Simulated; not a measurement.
# Pb2F2Br2, PBE: a self-consistent calculation at fixed positions

Program: an electronic-structure code (development build), plane waves with its own PAW datasets. The cell matches entry 1010469 of the Crystallography Open Database, at 1.028 times its volume per atom.

## Input

Lengths are in Å, energies in eV and positions fractional. Keys for the starting density, mixing and convergence are left out.

```yaml
crystal:
  lattice:
    - [4.218432, 0.0, 0.0]
    - [0.0, 4.218432, 0.0]
    - [0.0, 0.0, 7.659784]
  atoms:
    - { symbol: Pb, position: [0.0, 0.5, 0.195] }
    - { symbol: Pb, position: [0.5, 0.0, 0.805] }
    - { symbol: F, position: [0.0, 0.0, 0.0] }
    - { symbol: F, position: [0.5, 0.5, 0.0] }
    - { symbol: Br, position: [0.0, 0.5, 0.65] }
    - { symbol: Br, position: [0.5, 0.0, 0.35] }
kpoints:
  mp_grid: { grid: [4, 4, 3], shift: [0.0, 0.0, 0.0] }
magnetization:
  spin_polarized: false
scf:
  occupations: { method: gaussian, width: 0.0204 }
  lower_state_search: "off"
hamiltonian:
  pseudopotentials: { kind: paw }
  xc: pbe
basis:
  ecutwfc: 420
```

## Result

- Free energy: -31000.3189 eV per cell, -5166.7198 eV per atom (its zero depends on the PAW datasets)
- Energy extrapolated to zero smearing: -31000.3189 eV per cell
- Valence electrons: 56
- k-points at the start of the run: 12
- Spin: not polarised

Electrons near each atom are the smooth valence density's integral over a sphere (radii in Å: Pb 1.40, F 0.96, Br 1.40). The spheres may overlap, only waves up to 11 Å⁻¹ are summed, and the values aren't ionic charges.

| Atom | Electrons |
|---|---|
| Pb 1 | 11.72 |
| Pb 2 | 11.72 |
| F 3 | 6.66 |
| F 4 | 6.66 |
| Br 5 | 6.07 |
| Br 6 | 6.07 |

Long-wave Fourier components of the smooth valence density, as its integral over the cell times exp(-iG·r), in electrons:

| h k l | d, Å | Re | Im |
|---|---|---|---|
| 0 0 1 | 7.660 | 14.7 | 0.00 |
| 0 0 2 | 3.830 | -4.46 | 0.00 |
| 0 1 1 | 3.695 | 0.00 | 10.3 |
| 0 1 -1 | 3.695 | 0.00 | -10.3 |
| 1 0 1 | 3.695 | 0.00 | -10.3 |
| 1 0 -1 | 3.695 | 0.00 | 10.3 |
| 1 1 0 | 2.983 | -9.48 | 0.00 |
| 1 -1 0 | 2.983 | -9.48 | 0.00 |
| 0 1 2 | 2.836 | 0.00 | 13.8 |
| 0 1 -2 | 2.836 | 0.00 | -13.8 |
| 1 0 2 | 2.836 | 0.00 | -13.8 |
| 1 0 -2 | 2.836 | 0.00 | 13.8 |
| 1 1 1 | 2.780 | 8.78 | 0.00 |
| 1 1 -1 | 2.780 | 8.78 | 0.00 |

This state isn't known to be the ground state.
